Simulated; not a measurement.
# PtClOH, PBE: a self-consistent calculation at fixed positions

Program: an electronic-structure code (development build), plane waves with its own PAW datasets. The system is an isolated atom, molecule or cluster in a periodic box.

## Input

Lengths are in Å, energies in eV and positions fractional. Keys for the starting density, mixing and convergence are left out.

```yaml
crystal:
  lattice:
    - [11.595491, 0.0, 0.0]
    - [0.0, 11.769359, 0.0]
    - [0.0, 0.0, 10.844107]
  atoms:
    - { symbol: Pt, position: [0.474640708, 0.498953976, 0.489754638] }
    - { symbol: Cl, position: [0.366021093, 0.639386111, 0.608617474] }
    - { symbol: O, position: [0.572120106, 0.389993024, 0.391382526] }
    - { symbol: H, position: [0.633978907, 0.360613889, 0.443633657] }
kpoints:
  mp_grid: { grid: [1, 1, 1], shift: [0.0, 0.0, 0.0] }
magnetization:
  spin_polarized: false
scf:
  occupations: { method: gaussian, width: 0.0313 }
  lower_state_search: "off"
hamiltonian:
  pseudopotentials: { kind: paw }
  xc: pbe
total_charge: 1
basis:
  ecutwfc: 420
```

## Result

- Free energy: -14174.2317 eV per cell, -3543.5579 eV per atom (its zero depends on the PAW datasets)
- Energy extrapolated to zero smearing: -14174.2194 eV per cell
- Valence electrons: 31
- k-points at the start of the run: 1
- Spin: not polarised

Electrons near each atom are the smooth valence density's integral over a sphere (radii in Å: Pt 1.40, Cl 1.28, O 0.95, H 0.66). The spheres may overlap, only waves up to 11 Å⁻¹ are summed, and the values aren't ionic charges.

| Atom | Electrons |
|---|---|
| Pt 1 | 16.41 |
| Cl 2 | 5.89 |
| O 3 | 5.61 |
| H 4 | 1.00 |

Long-wave Fourier components of the smooth valence density, as its integral over the cell times exp(-iG·r), in electrons:

| h k l | d, Å | Re | Im |
|---|---|---|---|
| 0 1 0 | 11.769 | -26.0 | 0.55 |
| 1 0 0 | 11.595 | -26.8 | -4.36 |
| 0 0 1 | 10.844 | -26.9 | -1.01 |
| 1 1 0 | 8.260 | 28.5 | 3.87 |
| 1 -1 0 | 8.260 | 17.5 | 2.62 |
| 0 1 1 | 7.975 | 17.6 | 1.26 |
| 0 1 -1 | 7.975 | 28.5 | -1.74 |
| 1 0 1 | 7.920 | 28.0 | 5.57 |
| 1 0 -1 | 7.920 | 19.1 | 1.82 |
| 1 1 1 | 6.571 | -23.7 | -4.48 |
| 1 1 -1 | 6.571 | -25.9 | -2.48 |
| 1 -1 1 | 6.571 | -23.5 | -5.19 |
| 1 -1 -1 | 6.571 | -9.54 | 0.61 |
| 0 2 0 | 5.885 | 15.2 | 0.69 |

This state isn't known to be the ground state.
